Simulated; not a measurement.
# F6FeNb, PBE +U: a self-consistent calculation at fixed positions

Program: an electronic-structure code (development build), plane waves with its own PAW datasets. The cell is strained, with displaced atoms. It was generated, and needn't be a real material.

## Input

Lengths are in Å, energies in eV and positions fractional. Keys for the starting density, mixing and convergence are left out.

```yaml
crystal:
  lattice:
    - [5.48077, 0.07697, -0.035439]
    - [-2.673727, 4.856205, -0.022143]
    - [-2.748835, 1.553243, 4.669517]
  atoms:
    - { symbol: F, position: [0.330051, 0.249331, 0.246167] }
    - { symbol: F, position: [0.739522, 0.834977, 0.253875] }
    - { symbol: F, position: [0.175304, 0.638657, 0.284494] }
    - { symbol: F, position: [0.63221, 0.728346, 0.732608] }
    - { symbol: F, position: [0.285735, 0.183585, 0.752363] }
    - { symbol: F, position: [0.827608, 0.355074, 0.745023] }
    - { symbol: Fe, position: [0.996595, 0.995424, 0.00031] }
    - { symbol: Nb, position: [0.489933, 0.507364, 0.488091] }
kpoints:
  mp_grid: { grid: [4, 4, 4], shift: [0.0, 0.0, 0.0] }
magnetization:
  spin_polarized: true
scf:
  occupations: { method: tetrahedron }
hamiltonian:
  pseudopotentials: { kind: paw }
  xc: pbe
  hubbard:
    projectors: all-electron-ortho-atomic
    sites: [{ species: Fe, l: d, u: 5.82, j: 0.48 }]
total_charge: 1
basis:
  ecutwfc: 420
```

## Result

- Free energy: -13891.4521 eV per cell, -1736.4315 eV per atom (its zero depends on the PAW datasets)
- Valence electrons: 70
- k-points at the start of the run: 36
- Spin: collinear
- Total spin moment of the cell: about 4.0 μB

Electrons near each atom are the smooth valence density's integral over a sphere (radii in Å: F 0.96, Fe 1.40, Nb 1.40). The spheres may overlap, only waves up to 11 Å⁻¹ are summed, and the values aren't ionic charges. The spin moments are the program's own, from other spheres that don't overlap.

| Atom | Electrons | Spin moment, μB |
|---|---|---|
| F 1 | 6.69 | 0.02 |
| F 2 | 6.69 | 0.01 |
| F 3 | 6.76 | 0.01 |
| F 4 | 6.71 | 0.01 |
| F 5 | 6.69 | 0.01 |
| F 6 | 6.70 | 0.01 |
| Fe 7 | 14.87 | 3.49 |
| Nb 8 | 11.83 | 0.01 |

Eigenvalues of the Hubbard occupation matrices (spin up; spin down):

- Fe 7 3d: 0.99 0.99 1.00 1.00 1.00; 0.01 0.02 0.05 0.06 0.99

Long-wave Fourier components of the smooth valence density, as its integral over the cell times exp(-iG·r), in electrons:

| h k l | d, Å | Re | Im |
|---|---|---|---|
| 0 0 1 | 4.664 | 2.04 | -0.54 |
| 0 1 0 | 4.642 | 1.22 | 0.15 |
| 1 0 0 | 4.545 | 0.94 | -1.03 |
| 1 -1 -1 | 4.481 | 2.05 | -0.46 |
| 1 0 -1 | 4.016 | 29.0 | 2.28 |
| 0 1 1 | 3.979 | 29.9 | -2.77 |
| 1 -1 0 | 3.910 | 28.9 | 1.41 |
| 0 1 -1 | 2.868 | 10.9 | -0.82 |
| 1 1 0 | 2.837 | 3.44 | 0.53 |
| 1 -1 -2 | 2.816 | 9.36 | 2.03 |
| 1 0 1 | 2.809 | 9.26 | -0.48 |
| 1 -2 -1 | 2.769 | 4.49 | 0.92 |
| 2 -1 -1 | 2.739 | 4.04 | 1.29 |
| 1 1 -1 | 2.447 | -13.0 | -0.47 |

This state isn't known to be the ground state.
